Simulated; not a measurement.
# Ba2Au4S4, PBEsol: a self-consistent calculation at fixed positions

Program: an electronic-structure code (development build), plane waves with its own PAW datasets. The cell is a known structure type with other elements put in, at an estimated volume, with no exact symmetry. It was generated, and needn't be a real material.

## Input

Lengths are in Å, energies in eV and positions fractional. Keys for the starting density, mixing and convergence are left out.

```yaml
crystal:
  lattice:
    - [0.02221134, 6.51221164, 0.00543357]
    - [6.46078966, 0.02221134, -0.00494663]
    - [3.24645059, 3.26177445, -6.52026501]
  atoms:
    - { symbol: Ba, position: [0.37333, 0.625678, 0.76014] }
    - { symbol: Ba, position: [0.600166, 0.376154, 0.262853] }
    - { symbol: Au, position: [0.992311, 0.484449, 0.506055] }
    - { symbol: Au, position: [0.499622, 0.995086, 0.996259] }
    - { symbol: Au, position: [0.004168, 0.010403, 0.495764] }
    - { symbol: Au, position: [0.99426, 0.996387, 0.993266] }
    - { symbol: S, position: [0.121274, 0.379628, 0.251811] }
    - { symbol: S, position: [0.386326, 0.140077, 0.720352] }
    - { symbol: S, position: [0.871229, 0.620936, 0.753213] }
    - { symbol: S, position: [0.624778, 0.85917, 0.262279] }
kpoints:
  mp_grid: { grid: [3, 3, 3], shift: [0.0, 0.0, 0.0] }
magnetization:
  spin_polarized: false
scf:
  occupations: { method: fermi_dirac }
  lower_state_search: "off"
hamiltonian:
  pseudopotentials: { kind: paw }
  xc: pbesol
basis:
  ecutwfc: 420
```

## Result

- Free energy: -67301.9463 eV per cell, -6730.1946 eV per atom (its zero depends on the PAW datasets)
- Energy extrapolated to zero smearing: -67301.9462 eV per cell
- Valence electrons: 120
- k-points at the start of the run: 14
- Spin: not polarised

Electrons near each atom are the smooth valence density's integral over a sphere (radii in Å: Ba 1.40, Au 1.40, S 1.32). The spheres may overlap, only waves up to 11 Å⁻¹ are summed, and the values aren't ionic charges.

| Atom | Electrons |
|---|---|
| Ba 1 | 7.32 |
| Ba 2 | 7.34 |
| Au 3 | 17.97 |
| Au 4 | 17.78 |
| Au 5 | 17.92 |
| Au 6 | 17.82 |
| S 7 | 5.60 |
| S 8 | 5.35 |
| S 9 | 5.42 |
| S 10 | 5.39 |

Long-wave Fourier components of the smooth valence density, as its integral over the cell times exp(-iG·r), in electrons:

| h k l | d, Å | Re | Im |
|---|---|---|---|
| 0 0 1 | 6.521 | -1.44 | 1.24 |
| 1 0 0 | 5.830 | 22.2 | 0.45 |
| 1 0 1 | 5.822 | -23.2 | 0.90 |
| 0 1 1 | 5.793 | 23.0 | 4.88 |
| 0 1 0 | 5.786 | 22.2 | -1.71 |
| 1 1 1 | 4.602 | 0.81 | 3.28 |
| 1 -1 0 | 4.571 | 1.18 | 2.00 |
| 1 1 0 | 3.760 | -4.51 | -2.10 |
| 1 1 2 | 3.760 | 4.47 | 0.49 |
| 1 -1 -1 | 3.747 | -4.67 | 1.90 |
| 1 -1 1 | 3.739 | 4.40 | -1.24 |
| 1 0 -1 | 3.618 | -31.6 | -0.61 |
| 1 0 2 | 3.613 | 32.2 | 0.84 |
| 0 1 2 | 3.609 | 32.6 | 0.25 |

This state isn't known to be the ground state.
